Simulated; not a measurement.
# Er4Sb8Ni4, r2SCAN +U: a self-consistent calculation at fixed positions

Program: an electronic-structure code (development build), plane waves with its own PAW datasets. The cell is a slab in vacuum. It was generated, and needn't be a real material.

## Input

Lengths are in Å, energies in eV and positions fractional. Keys for the starting density, mixing and convergence are left out.

```yaml
crystal:
  lattice:
    - [4.645916, 0.0, 0.0]
    - [2.144919, 9.849677, 0.0]
    - [0.0, 0.0, 24.05801246]
  atoms:
    - { symbol: Er, position: [0.161214, 0.691669, 0.39605574] }
    - { symbol: Er, position: [0.646023, 0.777537, 0.60526032] }
    - { symbol: Er, position: [0.834985, 0.354525, 0.588654] }
    - { symbol: Er, position: [0.96418, 0.110341, 0.40758615] }
    - { symbol: Sb, position: [0.029602, 0.010533, 0.62438916] }
    - { symbol: Sb, position: [0.090284, 0.862631, 0.5091121] }
    - { symbol: Sb, position: [0.782386, 0.465465, 0.37633178] }
    - { symbol: Sb, position: [0.737327, 0.60303, 0.48763519] }
    - { symbol: Sb, position: [0.340777, 0.357008, 0.47030098] }
    - { symbol: Sb, position: [0.432394, 0.112051, 0.52659991] }
    - { symbol: Sb, position: [0.546307, 0.887261, 0.35331265] }
    - { symbol: Sb, position: [0.255876, 0.582073, 0.64668736] }
    - { symbol: Ni, position: [0.335396, 0.343871, 0.36397468] }
    - { symbol: Ni, position: [0.238937, 0.580625, 0.53548198] }
    - { symbol: Ni, position: [0.470269, 0.118589, 0.63878558] }
    - { symbol: Ni, position: [0.573634, 0.886208, 0.46694714] }
kpoints:
  mp_grid: { grid: [4, 2, 1], shift: [0.0, 0.5, 0.0] }
magnetization:
  spin_polarized: false
scf:
  occupations: { method: fermi_dirac, width: 0.0265 }
hamiltonian:
  pseudopotentials: { kind: paw }
  xc: r2scan
  hubbard:
    projectors: all-electron-ortho-atomic
    sites:
      - { species: Er, l: f, u_eff: 6.17 }
      - { species: Ni, l: d, u_eff: 4.06 }
efield:
  axis: 3
  dipole_correction: true
  amplitude: -0.119
basis:
  ecutwfc: 500
```

## Result

- Free energy: -123753.7118 eV per cell, -7734.6070 eV per atom (its zero depends on the PAW datasets)
- Energy extrapolated to zero smearing: -123753.7049 eV per cell
- Valence electrons: 280
- k-points at the start of the run: 4
- Spin: not polarised

Electrons near each atom are the smooth valence density's integral over a sphere (radii in Å: Er 1.40, Sb 1.40, Ni 1.38). The spheres may overlap, only waves up to 11 Å⁻¹ are summed, and the values aren't ionic charges.

| Atom | Electrons |
|---|---|
| Er 1 | 20.00 |
| Er 2 | 19.97 |
| Er 3 | 19.89 |
| Er 4 | 19.90 |
| Sb 5 | 13.11 |
| Sb 6 | 13.14 |
| Sb 7 | 13.11 |
| Sb 8 | 13.14 |
| Sb 9 | 13.11 |
| Sb 10 | 13.09 |
| Sb 11 | 13.07 |
| Sb 12 | 13.08 |
| Ni 13 | 17.45 |
| Ni 14 | 17.65 |
| Ni 15 | 17.43 |
| Ni 16 | 17.70 |

Eigenvalues of the Hubbard occupation matrices (for one spin):

- Er 1 4f: 0.00 0.98 0.99 0.99 1.00 1.00 1.00
- Er 2 4f: 0.00 0.98 0.99 0.99 1.00 1.00 1.00
- Er 3 4f: 0.00 0.99 0.99 0.99 1.00 1.00 1.00
- Er 4 4f: 0.00 0.99 0.99 0.99 1.00 1.00 1.00
- Ni 13 3d: 0.81 0.91 0.94 0.95 0.96
- Ni 14 3d: 0.84 0.88 0.92 0.94 0.95
- Ni 15 3d: 0.83 0.90 0.94 0.95 0.95
- Ni 16 3d: 0.83 0.89 0.92 0.94 0.95

Long-wave Fourier components of the smooth valence density, as the integral over the cell of the density times exp(-iG·r), in electrons:

| h k l | d, Å | Re | Im |
|---|---|---|---|
| 0 0 1 | 24.058 | -227 | -0.30 |
| 0 0 2 | 12.029 | 103 | 1.01 |
| 0 1 0 | 9.850 | -0.93 | 15.2 |
| 0 1 1 | 9.115 | 0.55 | -6.96 |
| 0 1 -1 | 9.115 | 2.39 | -23.3 |
| 0 0 3 | 8.019 | 17.4 | -1.81 |
| 0 1 2 | 7.621 | -1.43 | 5.59 |
| 0 1 -2 | 7.621 | -3.70 | 25.0 |
| 0 1 3 | 6.219 | 2.95 | -14.6 |
| 0 1 -3 | 6.219 | 3.12 | -17.1 |
| 0 0 4 | 6.014 | -72.4 | 1.86 |
| 0 1 4 | 5.133 | -4.19 | 30.3 |
| 0 1 -4 | 5.133 | 0.16 | 1.16 |
| 0 2 0 | 4.925 | 5.49 | -0.01 |

This state isn't known to be the ground state. Spin polarisation was switched off, and a magnetic state may lie much lower.
